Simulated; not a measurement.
# S6Ba2Ag2Er2, r2SCAN: a self-consistent calculation at fixed positions

Program: an electronic-structure code (development build), plane waves with its own PAW datasets. The cell is a slab in vacuum. It was generated, and needn't be a real material.

## Input

Lengths are in Å, energies in eV and positions fractional. Keys for the starting density, mixing and convergence are left out.

```yaml
crystal:
  lattice:
    - [4.133896, 0.0, 0.0]
    - [-0.112643, -8.449238, 0.0]
    - [0.0, 0.0, 23.4172516]
  atoms:
    - { symbol: S, position: [0.862679, 0.74495, 0.61381298] }
    - { symbol: S, position: [0.462494, 0.759905, 0.39661831] }
    - { symbol: S, position: [0.926833, 0.457023, 0.50123648] }
    - { symbol: S, position: [0.360062, 0.216972, 0.62577472] }
    - { symbol: S, position: [0.012938, 0.997918, 0.50382988] }
    - { symbol: S, position: [0.442746, 0.194489, 0.41273985] }
    - { symbol: Ba, position: [0.917199, 0.475533, 0.36298026] }
    - { symbol: Ba, position: [0.400656, 0.743813, 0.53531611] }
    - { symbol: Ag, position: [0.849346, 0.042338, 0.63701974] }
    - { symbol: Ag, position: [0.901171, 0.484872, 0.61855988] }
    - { symbol: Er, position: [0.88073, 0.980459, 0.38659096] }
    - { symbol: Er, position: [0.441562, 0.232445, 0.50912121] }
kpoints:
  mp_grid: { grid: [4, 2, 1], shift: [0.0, 0.5, 0.0] }
magnetization:
  spin_polarized: false
scf:
  occupations: { method: fermi_dirac }
  lower_state_search: standard
hamiltonian:
  pseudopotentials: { kind: paw }
  xc: r2scan
efield:
  axis: 3
  dipole_correction: true
basis:
  ecutwfc: 500
```

## Result

- Free energy: -56779.4982 eV per cell, -4731.6249 eV per atom (its zero depends on the PAW datasets)
- Energy extrapolated to zero smearing: -56779.0625 eV per cell
- Valence electrons: 138
- k-points at the start of the run: 4
- Spin: not polarised

Electrons near each atom are the smooth valence density's integral over a sphere (radii in Å: S 1.32, Ba 1.40, Ag 1.40, Er 1.40). The spheres may overlap, only waves up to 11 Å⁻¹ are summed, and the values aren't ionic charges.

| Atom | Electrons |
|---|---|
| S 1 | 5.55 |
| S 2 | 5.35 |
| S 3 | 5.33 |
| S 4 | 5.22 |
| S 5 | 5.41 |
| S 6 | 5.56 |
| Ba 7 | 7.32 |
| Ba 8 | 7.50 |
| Ag 9 | 17.92 |
| Ag 10 | 18.04 |
| Er 11 | 19.97 |
| Er 12 | 20.09 |

Long-wave Fourier components of the smooth valence density, as the integral over the cell of the density times exp(-iG·r), in electrons:

| h k l | d, Å | Re | Im |
|---|---|---|---|
| 0 0 1 | 23.417 | -111 | 10.6 |
| 0 0 2 | 11.709 | 46.3 | -14.0 |
| 0 1 0 | 8.449 | 16.9 | -17.9 |
| 0 1 1 | 7.948 | -7.24 | 9.78 |
| 0 1 -1 | 7.948 | -18.3 | 22.7 |
| 0 0 3 | 7.806 | 15.6 | 8.55 |
| 0 1 2 | 6.852 | -3.90 | 0.45 |
| 0 1 -2 | 6.852 | 9.85 | -26.2 |
| 0 0 4 | 5.854 | -41.6 | 0.68 |
| 0 1 3 | 5.734 | 9.57 | -6.93 |
| 0 1 -3 | 5.734 | 3.63 | 28.5 |
| 0 1 4 | 4.812 | -7.05 | 3.12 |
| 0 1 -4 | 4.812 | -13.8 | -26.8 |
| 0 0 5 | 4.684 | 25.2 | -5.24 |

This state isn't known to be the ground state. Spin polarisation was switched off, and a magnetic state may lie much lower.
